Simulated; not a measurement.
# La4Co4O6Se4, PBE: a self-consistent calculation at fixed positions

Program: an electronic-structure code (development build), plane waves with its own PAW datasets. The cell is a slab in vacuum. It was generated, and needn't be a real material.

## Input

Lengths are in Å, energies in eV and positions fractional. Keys for the starting density, mixing and convergence are left out.

```yaml
crystal:
  lattice:
    - [4.049767, 0.0, 0.0]
    - [-0.046075, 4.039743, 0.0]
    - [0.0, 0.0, 27.893914]
  atoms:
    - { symbol: La, position: [0.378852, 0.659824, 0.032807] }
    - { symbol: La, position: [0.861975, 0.119592, 0.357487] }
    - { symbol: La, position: [0.84754, 0.116075, 0.119747] }
    - { symbol: La, position: [0.362378, 0.652561, 0.448185] }
    - { symbol: Co, position: [0.805947, 0.624372, 0.224306] }
    - { symbol: Co, position: [0.432143, 0.181458, 0.575326] }
    - { symbol: Co, position: [0.329818, 0.228612, 0.238558] }
    - { symbol: Co, position: [0.903024, 0.676679, 0.569459] }
    - { symbol: O, position: [0.345719, 0.117941, 0.077627] }
    - { symbol: O, position: [0.936998, 0.629052, 0.402076] }
    - { symbol: O, position: [0.839798, 0.594974, 0.064983] }
    - { symbol: O, position: [0.412693, 0.126112, 0.405571] }
    - { symbol: O, position: [0.906783, 0.113129, 0.233386] }
    - { symbol: O, position: [0.385588, 0.632271, 0.559112] }
    - { symbol: Se, position: [0.373633, 0.614578, 0.296243] }
    - { symbol: Se, position: [0.962992, 0.175213, 0.619457] }
    - { symbol: Se, position: [0.364276, 0.629647, 0.172508] }
    - { symbol: Se, position: [0.959346, 0.141287, 0.493438] }
kpoints:
  mp_grid: { grid: [5, 5, 1], shift: [0.5, 0.0, 0.0] }
magnetization:
  spin_polarized: false
scf:
  occupations: { method: fermi_dirac }
  lower_state_search: "off"
hamiltonian:
  pseudopotentials: { kind: paw }
  xc: pbe
basis:
  ecutwfc: 420
```

## Result

- Free energy: -70799.3087 eV per cell, -3933.2949 eV per atom (its zero depends on the PAW datasets)
- Energy extrapolated to zero smearing: -70799.0695 eV per cell
- Valence electrons: 212
- k-points at the start of the run: 13
- Spin: not polarised

Electrons near each atom are the smooth valence density's integral over a sphere (radii in Å: La 1.40, Co 1.39, O 0.95, Se 1.40). The spheres may overlap, only waves up to 11 Å⁻¹ are summed, and the values aren't ionic charges.

| Atom | Electrons |
|---|---|
| La 1 | 8.47 |
| La 2 | 8.28 |
| La 3 | 8.28 |
| La 4 | 8.42 |
| Co 5 | 16.70 |
| Co 6 | 16.72 |
| Co 7 | 17.09 |
| Co 8 | 16.53 |
| O 9 | 5.73 |
| O 10 | 5.73 |
| O 11 | 5.75 |
| O 12 | 5.71 |
| O 13 | 5.62 |
| O 14 | 5.58 |
| Se 15 | 15.12 |
| Se 16 | 15.07 |
| Se 17 | 15.22 |
| Se 18 | 15.04 |

Long-wave Fourier components of the smooth valence density, as its integral over the cell times exp(-iG·r), in electrons:

| h k l | d, Å | Re | Im |
|---|---|---|---|
| 0 0 1 | 27.894 | -53.7 | -75.2 |
| 0 0 2 | 13.947 | 9.22 | -54.2 |
| 0 0 3 | 9.298 | -20.9 | 46.5 |
| 0 0 4 | 6.973 | 6.69 | -25.7 |
| 0 0 5 | 5.579 | 37.5 | -15.6 |
| 0 0 6 | 4.649 | -47.1 | -19.2 |
| 1 0 0 | 4.050 | 3.81 | -9.80 |
| 0 1 0 | 4.040 | -10.9 | -5.98 |
| 1 0 1 | 4.008 | -29.2 | 13.2 |
| 1 0 -1 | 4.008 | -7.11 | -18.8 |
| 0 1 1 | 3.998 | 0.51 | 34.9 |
| 0 1 -1 | 3.998 | -22.5 | -2.54 |
| 0 0 7 | 3.985 | 1.81 | -5.07 |
| 1 0 2 | 3.889 | 16.6 | -0.99 |

This state isn't known to be the ground state.
